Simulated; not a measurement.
# CoEr, PBE: a self-consistent calculation at fixed positions

Program: an electronic-structure code (development build), plane waves with its own PAW datasets. The cell is a known structure type with other elements put in, then strained and with its atoms displaced. It was generated, and needn't be a real material.

## Input

Lengths are in Å, energies in eV and positions fractional. Keys for the starting density, mixing and convergence are left out.

```yaml
crystal:
  lattice:
    - [3.385735, -0.012434, -0.037691]
    - [-0.012434, 3.337926, 0.047793]
    - [-0.037691, 0.047793, 3.294804]
  atoms:
    - { symbol: Co, position: [0.052329, 0.965166, 0.003391] }
    - { symbol: Er, position: [0.605079, 0.47902, 0.495989] }
kpoints:
  mp_grid: { grid: [5, 5, 6], shift: [0.0, 0.0, 0.5] }
magnetization:
  spin_polarized: false
scf:
  occupations: { method: fermi_dirac }
  lower_state_search: "off"
hamiltonian:
  pseudopotentials: { kind: paw }
  xc: pbe
basis:
  ecutwfc: 420
```

## Result

- Free energy: -17212.0258 eV per cell, -8606.0129 eV per atom (its zero depends on the PAW datasets)
- Energy extrapolated to zero smearing: -17211.7309 eV per cell
- Valence electrons: 39
- k-points at the start of the run: 75
- Spin: not polarised

Electrons near each atom are the smooth valence density's integral over a sphere (radii in Å: Co 1.39, Er 1.40). The spheres may overlap, only waves up to 11 Å⁻¹ are summed, and the values aren't ionic charges.

| Atom | Electrons |
|---|---|
| Co 1 | 16.48 |
| Er 2 | 20.15 |

Long-wave Fourier components of the smooth valence density, as its integral over the cell times exp(-iG·r), in electrons:

| h k l | d, Å | Re | Im |
|---|---|---|---|
| 1 0 0 | 3.385 | 0.33 | 5.30 |
| 0 1 0 | 3.337 | -2.40 | 0.86 |
| 0 0 1 | 3.293 | -2.17 | -0.67 |
| 1 0 -1 | 2.387 | 19.9 | -11.0 |
| 1 -1 0 | 2.385 | 17.9 | -14.4 |
| 0 1 1 | 2.378 | 22.8 | 4.05 |
| 1 1 0 | 2.368 | 21.3 | -7.29 |
| 1 0 1 | 2.334 | 19.8 | -10.8 |
| 0 1 -1 | 2.311 | 22.2 | 3.82 |
| 1 -1 -1 | 1.966 | 1.24 | 2.61 |
| 1 1 1 | 1.927 | 0.55 | 3.52 |
| 1 1 -1 | 1.918 | 0.85 | 4.32 |
| 1 -1 1 | 1.899 | 0.73 | 1.78 |
| 2 0 0 | 1.692 | 8.49 | -12.9 |

This state isn't known to be the ground state.
